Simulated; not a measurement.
# TmRu2Ge2TlBr, r2SCAN: a self-consistent calculation at fixed positions

Program: an electronic-structure code (development build), plane waves with its own PAW datasets. The cell is a stack of two films. It was generated, and needn't be a real material.

## Input

Lengths are in Å, energies in eV and positions fractional. Keys for the starting density, mixing and convergence are left out.

```yaml
crystal:
  lattice:
    - [3.947674, -0.028519, 0.02037]
    - [0.028519, -4.190999, 0.010528]
    - [0.049246, -0.025451, 9.653594]
  atoms:
    - { symbol: Tm, position: [0.092926, 0.24375, 0.46048], spin: 2.0 }
    - { symbol: Ru, position: [0.068709, 0.685825, 0.216084], spin: 2.0 }
    - { symbol: Ru, position: [0.62228, 0.175556, 0.211231], spin: 2.0 }
    - { symbol: Ge, position: [0.12193, 0.161463, 0.082351], spin: 0.0 }
    - { symbol: Ge, position: [0.579731, 0.700945, 0.323041], spin: 0.0 }
    - { symbol: Tl, position: [0.643275, 0.684949, 0.67218], spin: 0.0 }
    - { symbol: Br, position: [0.235806, 0.201184, 0.873651], spin: 0.0 }
kpoints:
  mp_grid: { grid: [5, 4, 2], shift: [0.0, 0.0, 0.0] }
magnetization:
  spin_polarized: true
scf:
  occupations: { method: gaussian, width: 0.0413 }
hamiltonian:
  pseudopotentials: { kind: paw }
  xc: r2scan
basis:
  ecutwfc: 500
```

## Result

- Free energy: -47561.5454 eV per cell, -6794.5065 eV per atom (its zero depends on the PAW datasets)
- Energy extrapolated to zero smearing: -47561.5423 eV per cell
- Valence electrons: 103
- k-points at the start of the run: 22
- Spin: collinear
- Total spin moment of the cell: about 1.7 μB

Electrons near each atom are the smooth valence density's integral over a sphere (radii in Å: Tm 1.40, Ru 1.40, Ge 1.40, Tl 1.40, Br 1.40). The spheres may overlap, only waves up to 11 Å⁻¹ are summed, and the values aren't ionic charges. The spin moments are the program's own, from other spheres that don't overlap.

| Atom | Electrons | Spin moment, μB |
|---|---|---|
| Tm 1 | 20.75 | 1.53 |
| Ru 2 | 15.67 | 0.05 |
| Ru 3 | 15.62 | 0.06 |
| Ge 4 | 13.90 | 0.00 |
| Ge 5 | 14.00 | 0.00 |
| Tl 6 | 11.23 | 0.01 |
| Br 7 | 6.35 | 0.00 |

Long-wave Fourier components of the smooth valence density, as its integral over the cell times exp(-iG·r), in electrons:

| h k l | d, Å | Re | Im |
|---|---|---|---|
| 0 0 1 | 9.653 | -9.78 | -38.4 |
| 0 0 2 | 4.827 | -13.4 | -6.31 |
| 0 1 0 | 4.191 | 1.59 | -12.5 |
| 1 0 0 | 3.947 | 10.3 | -6.13 |
| 0 1 1 | 3.851 | 5.18 | -5.07 |
| 0 1 -1 | 3.837 | 12.0 | 0.60 |
| 1 0 1 | 3.667 | -1.72 | -9.66 |
| 1 0 -1 | 3.641 | 1.08 | 1.10 |
| 0 0 3 | 3.218 | -9.79 | -1.82 |
| 0 1 2 | 3.172 | 7.28 | -32.2 |
| 0 1 -2 | 3.156 | 5.11 | -24.6 |
| 1 0 2 | 3.071 | 24.6 | -22.4 |
| 1 0 -2 | 3.040 | 17.2 | -16.2 |
| 1 1 0 | 2.894 | -14.3 | -20.2 |

This state isn't known to be the ground state. An open f shell has many self-consistent states, and a run often ends in a higher one.
